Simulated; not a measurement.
# Ti3Ir, r2SCAN: a self-consistent calculation at fixed positions

Program: an electronic-structure code (development build), plane waves with its own PAW datasets. The cell is a known structure type with other elements put in, at an estimated volume. It was generated, and needn't be a real material.

## Input

Lengths are in Å, energies in eV and positions fractional. Keys for the starting density, mixing and convergence are left out.

```yaml
crystal:
  lattice:
    - [4.073868, 0.0, 0.0]
    - [0.0, 4.073868, 0.0]
    - [0.0, 0.0, 4.073868]
  atoms:
    - { symbol: Ti, position: [0.0, 0.5, 0.5] }
    - { symbol: Ti, position: [0.5, 0.0, 0.5] }
    - { symbol: Ti, position: [0.5, 0.5, 0.0] }
    - { symbol: Ir, position: [0.0, 0.0, 0.0] }
kpoints:
  mp_grid: { grid: [5, 5, 5], shift: [0.0, 0.0, 0.0] }
magnetization:
  spin_polarized: false
scf:
  occupations: { method: fermi_dirac, width: 0.0193 }
  lower_state_search: "off"
hamiltonian:
  pseudopotentials: { kind: paw }
  xc: r2scan
basis:
  ecutwfc: 500
```

## Result

- Free energy: -19463.5134 eV per cell, -4865.8783 eV per atom (its zero depends on the PAW datasets)
- Energy extrapolated to zero smearing: -19463.5086 eV per cell
- Valence electrons: 53
- k-points at the start of the run: 10
- Spin: not polarised

Electrons near each atom are the smooth valence density's integral over a sphere (radii in Å: Ti 1.40, Ir 1.40). The spheres may overlap, only waves up to 11 Å⁻¹ are summed, and the values aren't ionic charges.

| Atom | Electrons |
|---|---|
| Ti 1 | 10.90 |
| Ti 2 | 10.90 |
| Ti 3 | 10.90 |
| Ir 4 | 15.99 |

Long-wave Fourier components of the smooth valence density, as the integral over the cell of the density times exp(-iG·r), in electrons:

| h k l | d, Å | Re | Im |
|---|---|---|---|
| 0 0 1 | 4.074 | 3.71 | 0.00 |
| 0 1 0 | 4.074 | 3.71 | 0.00 |
| 1 0 0 | 4.074 | 3.71 | 0.00 |
| 0 1 1 | 2.881 | 2.59 | 0.00 |
| 0 1 -1 | 2.881 | 2.59 | 0.00 |
| 1 0 1 | 2.881 | 2.59 | 0.00 |
| 1 0 -1 | 2.881 | 2.59 | 0.00 |
| 1 1 0 | 2.881 | 2.59 | 0.00 |
| 1 -1 0 | 2.881 | 2.59 | 0.00 |
| 1 1 1 | 2.352 | 24.6 | 0.00 |
| 1 1 -1 | 2.352 | 24.6 | 0.00 |
| 1 -1 1 | 2.352 | 24.6 | 0.00 |
| 1 -1 -1 | 2.352 | 24.6 | 0.00 |
| 0 0 2 | 2.037 | 20.4 | 0.00 |

This state isn't known to be the ground state.
